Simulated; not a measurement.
# O7As2Mg2, r2SCAN with spin-orbit coupling: a self-consistent calculation at fixed positions

Program: an electronic-structure code (development build), plane waves with its own PAW datasets. The cell matches entry 1528705 of the Crystallography Open Database, at 1.024 times its volume per atom.

## Input

Lengths are in Å, energies in eV and positions fractional. Keys for the starting density, mixing and convergence are left out.

```yaml
crystal:
  lattice:
    - [3.317714, 4.286725, 0.0]
    - [3.317714, -4.286725, 0.0]
    - [1.151031, 0.0, -4.658083]
  atoms:
    - { symbol: O, position: [0.395, 0.065, 0.292] }
    - { symbol: O, position: [0.935, 0.605, 0.708] }
    - { symbol: O, position: [0.605, 0.935, 0.708] }
    - { symbol: O, position: [0.065, 0.395, 0.292] }
    - { symbol: As, position: [0.23, 0.23, 0.108] }
    - { symbol: As, position: [0.77, 0.77, 0.892] }
    - { symbol: O, position: [0.406, 0.406, 0.761] }
    - { symbol: O, position: [0.594, 0.594, 0.239] }
    - { symbol: O, position: [0.0, 0.0, 0.0] }
    - { symbol: Mg, position: [0.303, 0.697, 0.5] }
    - { symbol: Mg, position: [0.697, 0.303, 0.5] }
kpoints:
  mp_grid: { grid: [4, 4, 4], shift: [0.0, 0.0, 0.0] }
magnetization:
  noncollinear: true
  spin_orbit: true
scf:
  occupations: { method: fermi_dirac }
hamiltonian:
  pseudopotentials: { kind: paw_fr }
  xc: r2scan
basis:
  ecutwfc: 500
```

## Result

- Free energy: -17559.5807 eV per cell, -1596.3255 eV per atom (its zero depends on the PAW datasets)
- Energy extrapolated to zero smearing: -17559.5807 eV per cell
- Valence electrons: 92
- k-points at the start of the run: 24
- Spin: spinor wavefunctions, with every site's spin moment under 0.01 μB

Electrons near each atom are the smooth valence density's integral over a sphere (radii in Å: O 0.95, As 1.40, Mg 1.40). The spheres may overlap, only waves up to 11 Å⁻¹ are summed, and the values aren't ionic charges.

| Atom | Electrons |
|---|---|
| O 1 | 5.86 |
| O 2 | 5.86 |
| O 3 | 5.86 |
| O 4 | 5.86 |
| As 5 | 16.45 |
| As 6 | 16.45 |
| O 7 | 5.77 |
| O 8 | 5.77 |
| O 9 | 5.95 |
| Mg 10 | 9.44 |
| Mg 11 | 9.44 |

Long-wave Fourier components of the smooth valence density, as its integral over the cell times exp(-iG·r), in electrons:

| h k l | d, Å | Re | Im |
|---|---|---|---|
| 0 1 0 | 5.150 | -4.74 | 0.00 |
| 1 0 0 | 5.150 | -4.74 | 0.00 |
| 0 0 1 | 4.658 | 2.71 | 0.00 |
| 1 -1 0 | 4.287 | 16.3 | 0.00 |
| 0 1 1 | 3.840 | -6.70 | 0.00 |
| 1 0 1 | 3.840 | -6.70 | 0.00 |
| 1 1 0 | 3.221 | -15.3 | 0.00 |
| 0 1 -1 | 3.166 | 26.9 | 0.00 |
| 1 0 -1 | 3.166 | 26.9 | 0.00 |
| 1 -1 1 | 3.154 | 34.5 | 0.00 |
| 1 -1 -1 | 3.154 | 34.5 | 0.00 |
| 1 1 1 | 3.008 | -35.3 | 0.00 |
| 1 -2 0 | 2.612 | 8.67 | 0.00 |
| 2 -1 0 | 2.612 | 8.67 | 0.00 |

This state isn't known to be the ground state.
